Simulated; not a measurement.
# Mn2Cl6Ni2, PBE: a self-consistent calculation at fixed positions

Program: an electronic-structure code (development build), plane waves with its own PAW datasets. The cell is a known structure type with other elements put in, then strained and with its atoms displaced. It was generated, and needn't be a real material.

## Input

Lengths are in Å, energies in eV and positions fractional. Keys for the starting density, mixing and convergence are left out.

```yaml
crystal:
  lattice:
    - [6.412911, -0.002126, 0.023968]
    - [-3.208297, 5.444456, -0.203861]
    - [0.020353, -0.188144, 5.339779]
  symmetry: { detect: false, time_reversal: true }
  atoms:
    - { symbol: Mn, position: [0.324572, 0.691285, 0.767888], spin: 4.5 }
    - { symbol: Mn, position: [0.679544, 0.342732, 0.25161], spin: 4.5 }
    - { symbol: Cl, position: [0.162353, 0.842884, 0.238158] }
    - { symbol: Cl, position: [0.335573, 0.174205, 0.766966] }
    - { symbol: Cl, position: [0.16934, 0.320399, 0.258957] }
    - { symbol: Cl, position: [0.849583, 0.156457, 0.769103] }
    - { symbol: Cl, position: [0.68855, 0.816644, 0.230156] }
    - { symbol: Cl, position: [0.8541, 0.674361, 0.741706] }
    - { symbol: Ni, position: [0.004996, 0.003484, 0.005642], spin: 2.0 }
    - { symbol: Ni, position: [0.012208, 0.986073, 0.492379], spin: 2.0 }
kpoints:
  mp_grid: { grid: [3, 4, 4], shift: [0.0, 0.0, 0.5] }
magnetization:
  spin_polarized: true
  magnetic_field: 9.81
scf:
  occupations: { method: fermi_dirac }
  lower_state_search: standard
hamiltonian:
  pseudopotentials: { kind: paw }
  xc: pbe
total_charge: 1
basis:
  ecutwfc: 420
```

## Result

- Free energy: -25962.9801 eV per cell, -2596.2980 eV per atom (its zero depends on the PAW datasets)
- Energy extrapolated to zero smearing: -25962.8978 eV per cell
- Valence electrons: 107
- k-points at the start of the run: 24
- Spin: collinear
- Total spin moment of the cell: about 10.4 μB

Electrons near each atom are the smooth valence density's integral over a sphere (radii in Å: Mn 1.40, Cl 1.28, Ni 1.38). The spheres may overlap, only waves up to 11 Å⁻¹ are summed, and the values aren't ionic charges. The spin moments are the program's own, from other spheres that don't overlap.

| Atom | Electrons | Spin moment, μB |
|---|---|---|
| Mn 1 | 13.35 | 4.71 |
| Mn 2 | 13.34 | 4.72 |
| Cl 3 | 6.41 | 0.04 |
| Cl 4 | 6.27 | 0.04 |
| Cl 5 | 6.33 | 0.03 |
| Cl 6 | 6.30 | 0.05 |
| Cl 7 | 6.33 | 0.04 |
| Cl 8 | 6.31 | 0.03 |
| Ni 9 | 18.48 | 1.10 |
| Ni 10 | 18.22 | -1.02 |

Long-wave Fourier components of the smooth valence density, as its integral over the cell times exp(-iG·r), in electrons:

| h k l | d, Å | Re | Im |
|---|---|---|---|
| 1 -1 0 | 5.523 | 25.3 | -5.35 |
| 1 0 0 | 5.522 | 28.7 | -1.93 |
| 0 1 0 | 5.433 | 26.8 | 2.38 |
| 0 0 1 | 5.330 | 3.11 | -1.43 |
| 0 1 -1 | 3.946 | 13.5 | -1.51 |
| 1 -1 1 | 3.919 | -12.4 | -0.52 |
| 1 0 -1 | 3.892 | -14.2 | 0.97 |
| 1 0 1 | 3.780 | 12.6 | -1.54 |
| 1 -1 -1 | 3.757 | 11.2 | 7.57 |
| 0 1 1 | 3.678 | -11.7 | 0.69 |
| 2 -1 0 | 3.206 | 40.8 | -1.49 |
| 1 -2 0 | 3.154 | 39.9 | 1.03 |
| 1 1 0 | 3.154 | 41.0 | -2.59 |
| 1 -2 1 | 2.795 | -3.48 | 2.13 |

This state isn't known to be the ground state.
